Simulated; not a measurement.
# In2S4Hg2, a composed functional: a self-consistent calculation at fixed positions

Program: an electronic-structure code (development build), plane waves with its own PAW datasets. The cell is a known structure type with other elements put in, at an estimated volume, with no exact symmetry. It was generated, and needn't be a real material.

## Input

Lengths are in Å, energies in eV and positions fractional. Keys for the starting density, mixing and convergence are left out.

```yaml
crystal:
  lattice:
    - [-3.85816542, 3.86344387, 3.28630679]
    - [3.84913724, -3.86649728, 3.27925552]
    - [3.86291862, 3.87125048, -3.28990945]
  atoms:
    - { symbol: In, position: [0.749402, 0.252076, 0.492117] }
    - { symbol: In, position: [0.243276, 0.743887, 0.503479] }
    - { symbol: S, position: [0.677429, 0.182253, 0.852183] }
    - { symbol: S, position: [0.177113, 0.319871, 0.504644] }
    - { symbol: S, position: [0.330614, 0.838801, 0.163924] }
    - { symbol: S, position: [0.820346, 0.669587, 0.484176] }
    - { symbol: Hg, position: [0.250261, 0.244836, 0.992362] }
    - { symbol: Hg, position: [0.742518, 0.750861, 0.999982] }
kpoints:
  mp_grid: { grid: [2, 2, 2], shift: [0, 0, 0] }
magnetization:
  spin_polarized: false
scf:
  occupations: { method: fermi_dirac, width: 0.0279 }
hamiltonian:
  pseudopotentials: { kind: paw }
  xc: { exchange: pbe, correlation: pbe, exx: { coeff: 0.246 } }
basis:
  ecutwfc: 420
```

## Result

The hybrid ran on the mesh above. Its free energy and density were then corrected to a 4×4×4 mesh, by adding the change that a PBE run showed between the two meshes.

- Free energy: -42441.6807 eV per cell, -5305.2101 eV per atom (its zero depends on the PAW datasets)
- Valence electrons: 90
- k-points at the start of the run: 8
- Spin: not polarised

Electrons near each atom are the smooth valence density's integral over a sphere (radii in Å: In 1.40, S 1.32, Hg 1.40). The spheres may overlap, only waves up to 11 Å⁻¹ are summed, and the values aren't ionic charges.

| Atom | Electrons |
|---|---|
| In 1 | 11.49 |
| In 2 | 11.46 |
| S 3 | 5.20 |
| S 4 | 5.22 |
| S 5 | 5.27 |
| S 6 | 5.26 |
| Hg 7 | 18.37 |
| Hg 8 | 18.37 |

Long-wave Fourier components of the smooth valence density, as its integral over the cell times exp(-iG·r), in electrons:

| h k l | d, Å | Re | Im |
|---|---|---|---|
| 0 0 1 | 5.465 | 8.80 | -0.08 |
| 1 -1 0 | 5.458 | 9.18 | -0.44 |
| 0 1 -1 | 5.008 | 0.45 | 0.06 |
| 1 0 -1 | 5.006 | -2.84 | 0.20 |
| 1 0 0 | 5.003 | -0.68 | 0.13 |
| 0 1 0 | 4.992 | 0.27 | -0.41 |
| 1 -1 1 | 3.867 | 38.7 | 1.45 |
| 1 -1 -1 | 3.856 | 39.6 | -0.63 |
| 1 1 -1 | 3.283 | -30.6 | -0.89 |
| 0 1 -2 | 3.063 | -9.52 | -0.07 |
| 1 0 -2 | 3.059 | 7.99 | 0.28 |
| 2 -1 0 | 3.058 | 5.96 | -0.11 |
| 1 0 1 | 3.058 | -7.25 | 0.33 |
| 1 -2 1 | 3.057 | 7.80 | 0.04 |

This state isn't known to be the ground state.
